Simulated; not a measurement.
# Cr3ReN4, r2SCAN: a self-consistent calculation at fixed positions

Program: an electronic-structure code (development build), plane waves with its own PAW datasets. The cell is a crystal's, with a point defect. It was generated, and needn't be a real material.

## Input

Lengths are in Å, energies in eV and positions fractional. Keys for the starting density, mixing and convergence are left out.

```yaml
crystal:
  lattice:
    - [-4.149594, -0.002895, 0.004479]
    - [-0.004479, -0.037137, 4.192954]
    - [2.075452, 4.173108, 2.0571]
  atoms:
    - { symbol: Cr, position: [0.970886, 0.039452, 0.950829] }
    - { symbol: Cr, position: [0.487081, 0.522329, 0.985594] }
    - { symbol: Cr, position: [0.770835, 0.728095, 0.503249] }
    - { symbol: Re, position: [0.267706, 0.287255, 0.519529] }
    - { symbol: "N", position: [0.707796, 0.264845, 0.45851] }
    - { symbol: "N", position: [0.240488, 0.726011, 0.48691] }
    - { symbol: "N", position: [0.000941, 0.511533, 0.026031] }
    - { symbol: "N", position: [0.488627, 0.979268, 0.992433] }
kpoints:
  mp_grid: { grid: [5, 5, 4], shift: [0.0, 0.0, 0.5] }
magnetization:
  spin_polarized: false
scf:
  occupations: { method: methfessel_paxton, width: 0.0211 }
  lower_state_search: "off"
hamiltonian:
  pseudopotentials: { kind: paw }
  xc: r2scan
basis:
  ecutwfc: 500
```

## Result

- Free energy: -22567.2086 eV per cell, -2820.9011 eV per atom (its zero depends on the PAW datasets)
- Energy extrapolated to zero smearing: -22567.2086 eV per cell
- Valence electrons: 77
- k-points at the start of the run: 50
- Spin: not polarised

Electrons near each atom are the smooth valence density's integral over a sphere (radii in Å: Cr 1.40, Re 1.40, N 1.02). The spheres may overlap, only waves up to 11 Å⁻¹ are summed, and the values aren't ionic charges.

| Atom | Electrons |
|---|---|
| Cr 1 | 13.97 |
| Cr 2 | 14.23 |
| Cr 3 | 14.00 |
| Re 4 | 14.66 |
| N 5 | 5.16 |
| N 6 | 5.28 |
| N 7 | 5.05 |
| N 8 | 5.12 |

Long-wave Fourier components of the smooth valence density, as its integral over the cell times exp(-iG·r), in electrons:

| h k l | d, Å | Re | Im |
|---|---|---|---|
| 0 0 1 | 4.190 | 0.09 | 4.12 |
| 0 1 0 | 3.776 | -5.04 | 0.46 |
| 0 1 1 | 3.723 | 5.04 | 1.55 |
| 1 0 -1 | 3.721 | -1.31 | -1.36 |
| 1 0 0 | 3.717 | -0.63 | 1.33 |
| 1 1 0 | 2.952 | 1.62 | 2.43 |
| 1 -1 -1 | 2.946 | 1.65 | 2.02 |
| 1 1 -1 | 2.429 | 18.5 | -6.19 |
| 1 -1 0 | 2.423 | 18.1 | 3.03 |
| 1 1 1 | 2.398 | 18.6 | -2.80 |
| 1 -1 -2 | 2.397 | 18.6 | -0.17 |
| 0 1 -1 | 2.344 | 2.08 | -4.19 |
| 1 0 -2 | 2.319 | 1.08 | 0.12 |
| 1 0 1 | 2.316 | 0.35 | 0.06 |

This state isn't known to be the ground state.
